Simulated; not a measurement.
# CuS, PBE: a self-consistent calculation at fixed positions

Program: an electronic-structure code (development build), plane waves with its own PAW datasets. The system is an isolated atom, molecule or cluster in a periodic box.

## Input

Lengths are in Å, energies in eV and positions fractional. Keys for the starting density, mixing and convergence are left out.

```yaml
crystal:
  lattice:
    - [10.425728, 0.0, 0.0]
    - [0.0, 9.435274, 0.0]
    - [0.0, 0.0, 10.011519]
  atoms:
    - { symbol: Cu, position: [0.586278, 0.227673, 0.174595] }
    - { symbol: S, position: [0.30192, 0.377873, 0.211284] }
kpoints:
  mp_grid: { grid: [1, 1, 1], shift: [0.0, 0.0, 0.0] }
magnetization:
  spin_polarized: false
scf:
  occupations: { method: fermi_dirac }
  lower_state_search: "off"
hamiltonian:
  pseudopotentials: { kind: paw }
  xc: pbe
basis:
  ecutwfc: 420
```

## Result

- Free energy: -7521.3334 eV per cell, -3760.6667 eV per atom (its zero depends on the PAW datasets)
- Energy extrapolated to zero smearing: -7521.2157 eV per cell
- Valence electrons: 25
- k-points at the start of the run: 1
- Spin: not polarised

Electrons near each atom are the smooth valence density's integral over a sphere (radii in Å: Cu 1.40, S 1.32). The spheres may overlap, only waves up to 11 Å⁻¹ are summed, and the values aren't ionic charges.

| Atom | Electrons |
|---|---|
| Cu 1 | 17.79 |
| S 2 | 4.78 |

Long-wave Fourier components of the smooth valence density, as its integral over the cell times exp(-iG·r), in electrons:

| h k l | d, Å | Re | Im |
|---|---|---|---|
| 1 0 0 | 10.426 | -17.6 | 3.85 |
| 0 0 1 | 10.011 | 9.69 | -21.8 |
| 0 1 0 | 9.435 | -1.59 | -21.9 |
| 1 0 1 | 7.221 | -4.15 | 18.2 |
| 1 0 -1 | 7.221 | -10.6 | -12.3 |
| 1 1 0 | 6.996 | 4.68 | 21.1 |
| 1 -1 0 | 6.996 | -6.38 | -11.5 |
| 0 1 1 | 6.866 | -18.9 | -7.41 |
| 0 1 -1 | 6.866 | 19.3 | -10.3 |
| 1 1 1 | 5.734 | 21.0 | 4.30 |
| 1 1 -1 | 5.734 | -15.8 | 12.3 |
| 1 -1 1 | 5.734 | -13.8 | -0.16 |
| 1 -1 -1 | 5.734 | 5.99 | -11.1 |
| 2 0 0 | 5.213 | 4.45 | -12.2 |

This state isn't known to be the ground state.
